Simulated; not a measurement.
# Sb2Na2Ti2O, LDA with spin-orbit coupling: a self-consistent calculation at fixed positions

Program: an electronic-structure code (development build), plane waves with its own PAW datasets. The cell is strained, with displaced atoms. It was generated, and needn't be a real material.

## Input

Lengths are in Å, energies in eV and positions fractional. Keys for the starting density, mixing and convergence are left out.

```yaml
crystal:
  lattice:
    - [0.015547, 4.296511, -0.013496]
    - [4.262359, 0.015547, -0.01404]
    - [2.166944, 2.182937, -8.454865]
  atoms:
    - { symbol: Sb, position: [0.15243, 0.115962, 0.748727] }
    - { symbol: Sb, position: [0.879673, 0.840111, 0.239526] }
    - { symbol: Na, position: [0.301918, 0.336035, 0.343309] }
    - { symbol: Na, position: [0.692605, 0.66661, 0.645103] }
    - { symbol: Ti, position: [0.557059, 0.994313, 0.994], spin: 1, spin_axis: [0.24085, 0.24263, -0.93975] }
    - { symbol: Ti, position: [0.980965, 0.450011, 0.020888], spin: 1, spin_axis: [0.24085, 0.24263, -0.93975] }
    - { symbol: O, position: [0.513162, 0.522258, 0.984922] }
kpoints:
  mp_grid: { grid: [4, 4, 2], shift: [0.5, 0.0, 0.0] }
magnetization:
  noncollinear: true
  spin_orbit: true
scf:
  occupations: { method: fermi_dirac }
hamiltonian:
  pseudopotentials: { kind: paw_fr }
  xc: lda
basis:
  ecutwfc: 420
```

## Result

- Free energy: -21070.0736 eV per cell, -3010.0105 eV per atom (its zero depends on the PAW datasets)
- Energy extrapolated to zero smearing: -21069.9903 eV per cell
- Valence electrons: 78
- k-points at the start of the run: 32
- Spin: spinor wavefunctions, with every site's spin moment under 0.01 μB

Electrons near each atom are the smooth valence density's integral over a sphere (radii in Å: Sb 1.40, Na 1.40, Ti 1.40, O 0.95). The spheres may overlap, only waves up to 11 Å⁻¹ are summed, and the values aren't ionic charges.

| Atom | Electrons |
|---|---|
| Sb 1 | 13.19 |
| Sb 2 | 13.29 |
| Na 3 | 8.29 |
| Na 4 | 8.27 |
| Ti 5 | 10.92 |
| Ti 6 | 10.88 |
| O 7 | 5.61 |

Long-wave Fourier components of the smooth valence density, as its integral over the cell times exp(-iG·r), in electrons:

| h k l | d, Å | Re | Im |
|---|---|---|---|
| 0 0 1 | 8.441 | 18.8 | -0.79 |
| 0 0 2 | 4.220 | -4.47 | -2.71 |
| 1 0 1 | 4.170 | 4.21 | 1.13 |
| 1 0 0 | 4.157 | 4.97 | 3.16 |
| 0 1 1 | 4.139 | 6.20 | 2.10 |
| 0 1 0 | 4.126 | 2.12 | 0.32 |
| 1 0 2 | 3.425 | -2.61 | 2.19 |
| 0 1 2 | 3.408 | -2.73 | -1.41 |
| 1 0 -1 | 3.405 | -5.22 | 7.73 |
| 0 1 -1 | 3.387 | -4.45 | -4.43 |
| 1 1 1 | 3.037 | 21.4 | 1.23 |
| 1 -1 0 | 3.015 | 21.0 | 0.62 |
| 1 1 2 | 2.866 | -12.5 | 0.20 |
| 1 1 0 | 2.849 | -19.6 | -1.83 |

This state isn't known to be the ground state.
